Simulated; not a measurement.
# SrIrO2, r2SCAN with spin-orbit coupling: a self-consistent calculation at fixed positions

Program: an electronic-structure code (development build), plane waves with its own PAW datasets. The cell is a known structure type with other elements put in, at an estimated volume. It was generated, and needn't be a real material.

## Input

Lengths are in Å, energies in eV and positions fractional. Keys for the starting density, mixing and convergence are left out.

```yaml
crystal:
  lattice:
    - [4.083294, 0.0, 0.0]
    - [0.0, 4.083294, 0.0]
    - [0.0, 0.0, 3.555104]
  atoms:
    - { symbol: Sr, position: [0.5, 0.5, 0.5] }
    - { symbol: Ir, position: [0.0, 0.0, 0.0], spin: 1, spin_axis: [0.99371, -0.10985, 0.02188] }
    - { symbol: O, position: [0.5, 0.0, 0.0] }
    - { symbol: O, position: [0.0, 0.5, 0.0] }
kpoints:
  mp_grid: { grid: [5, 5, 5], shift: [0.0, 0.0, 0.0] }
magnetization:
  noncollinear: true
  spin_orbit: true
scf:
  occupations: { method: fermi_dirac }
hamiltonian:
  pseudopotentials: { kind: paw_fr }
  xc: r2scan
basis:
  ecutwfc: 500
```

## Result

- Free energy: -16613.2565 eV per cell, -4153.3141 eV per atom (its zero depends on the PAW datasets)
- Energy extrapolated to zero smearing: -16613.2234 eV per cell
- Valence electrons: 39
- k-points at the start of the run: 63
- Spin: spinor wavefunctions
- Total spin moment of the cell: about (0.6, -0.1, 0.0) μB

Electrons near each atom are the smooth valence density's integral over a sphere (radii in Å: Sr 1.40, Ir 1.40, O 0.95). The spheres may overlap, only waves up to 11 Å⁻¹ are summed, and the values aren't ionic charges. The spin moments are the program's own, under a smooth weight round each atom that overlaps its neighbours', so an atom can show some of a neighbour's spin and they needn't add up to the total.

| Atom | Electrons | Spin moment (x, y, z), μB |
|---|---|---|
| Sr 1 | 8.05 | 0.00, 0.00, 0.00 |
| Ir 2 | 16.07 | 0.38, -0.04, 0.01 |
| O 3 | 5.73 | 0.13, -0.01, 0.00 |
| O 4 | 5.72 | 0.13, -0.01, 0.00 |

Long-wave Fourier components of the smooth valence density, as its integral over the cell times exp(-iG·r), in electrons:

| h k l | d, Å | Re | Im |
|---|---|---|---|
| 0 1 0 | 4.083 | 6.29 | 0.00 |
| 1 0 0 | 4.083 | 6.28 | 0.00 |
| 0 0 1 | 3.555 | 15.5 | 0.00 |
| 1 1 0 | 2.887 | 5.32 | 0.00 |
| 1 -1 0 | 2.887 | 5.32 | 0.00 |
| 0 1 1 | 2.681 | 12.6 | 0.00 |
| 0 1 -1 | 2.681 | 12.6 | 0.00 |
| 1 0 1 | 2.681 | 12.6 | 0.00 |
| 1 0 -1 | 2.681 | 12.6 | 0.00 |
| 1 1 1 | 2.241 | -3.06 | 0.00 |
| 1 1 -1 | 2.241 | -3.06 | 0.00 |
| 1 -1 1 | 2.241 | -3.06 | 0.00 |
| 1 -1 -1 | 2.241 | -3.06 | 0.00 |
| 0 2 0 | 2.042 | 14.7 | 0.00 |

This state isn't known to be the ground state.
